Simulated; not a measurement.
# Au4S7Se, PBE: a self-consistent calculation at fixed positions

Program: an electronic-structure code (development build), plane waves with its own PAW datasets. The cell is a crystal's, with a point defect. It was generated, and needn't be a real material.

## Input

Lengths are in Å, energies in eV and positions fractional. Keys for the starting density, mixing and convergence are left out.

```yaml
crystal:
  lattice:
    - [12.598914, -0.023704, -0.084797]
    - [-0.006949, 3.762218, -0.025936]
    - [-1.430047, -0.052327, 7.917911]
  atoms:
    - { symbol: Au, position: [0.094832, 0.240422, 0.421593] }
    - { symbol: Au, position: [0.906395, 0.801684, 0.608747] }
    - { symbol: Au, position: [0.619227, 0.189867, 0.650287] }
    - { symbol: Au, position: [0.38871, 0.777811, 0.357385] }
    - { symbol: S, position: [0.519782, 0.221212, 0.360828] }
    - { symbol: S, position: [0.471586, 0.725414, 0.624486] }
    - { symbol: S, position: [0.916096, 0.241741, 0.789617] }
    - { symbol: S, position: [0.095752, 0.761112, 0.22751] }
    - { symbol: S, position: [0.922185, 0.195022, 0.420827] }
    - { symbol: Se, position: [0.0802, 0.695915, 0.575564] }
    - { symbol: S, position: [0.290986, 0.27841, 0.43215] }
    - { symbol: S, position: [0.720353, 0.788495, 0.545797] }
kpoints:
  mp_grid: { grid: [2, 5, 3], shift: [0.0, 0.5, 0.5] }
magnetization:
  spin_polarized: true
scf:
  occupations: { method: fermi_dirac, width: 0.0382 }
hamiltonian:
  pseudopotentials: { kind: paw }
  xc: pbe
total_charge: -2
basis:
  ecutwfc: 420
```

## Result

- Free energy: -64359.9529 eV per cell, -5363.3294 eV per atom (its zero depends on the PAW datasets)
- Energy extrapolated to zero smearing: -64359.9259 eV per cell
- Valence electrons: 136
- k-points at the start of the run: 16
- Spin: collinear, with every site's spin moment under 0.01 μB

Electrons near each atom are the smooth valence density's integral over a sphere (radii in Å: Au 1.40, S 1.32, Se 1.40). The spheres may overlap, only waves up to 11 Å⁻¹ are summed, and the values aren't ionic charges.

| Atom | Electrons |
|---|---|
| Au 1 | 18.67 |
| Au 2 | 18.57 |
| Au 3 | 17.99 |
| Au 4 | 18.20 |
| S 5 | 5.38 |
| S 6 | 5.42 |
| S 7 | 5.46 |
| S 8 | 5.32 |
| S 9 | 5.79 |
| Se 10 | 15.86 |
| S 11 | 5.45 |
| S 12 | 5.51 |

Long-wave Fourier components of the smooth valence density, as its integral over the cell times exp(-iG·r), in electrons:

| h k l | d, Å | Re | Im |
|---|---|---|---|
| 1 0 0 | 12.383 | 17.5 | -4.81 |
| 0 0 1 | 7.907 | -83.3 | 6.46 |
| 1 0 -1 | 7.303 | 19.8 | -1.34 |
| 2 0 0 | 6.191 | 31.9 | -7.56 |
| 1 0 1 | 6.169 | -43.5 | 12.0 |
| 2 0 -1 | 5.380 | -25.8 | 5.11 |
| 2 0 1 | 4.490 | -10.2 | 10.1 |
| 3 0 0 | 4.128 | 8.49 | -11.0 |
| 1 0 -2 | 3.985 | -11.5 | 2.88 |
| 3 0 -1 | 3.972 | 23.0 | 9.70 |
| 0 0 2 | 3.954 | 10.1 | -7.42 |
| 0 1 0 | 3.762 | 10.5 | 8.19 |
| 2 0 -2 | 3.652 | 16.1 | -3.57 |
| 1 -1 0 | 3.606 | -11.2 | 1.93 |

This state isn't known to be the ground state.
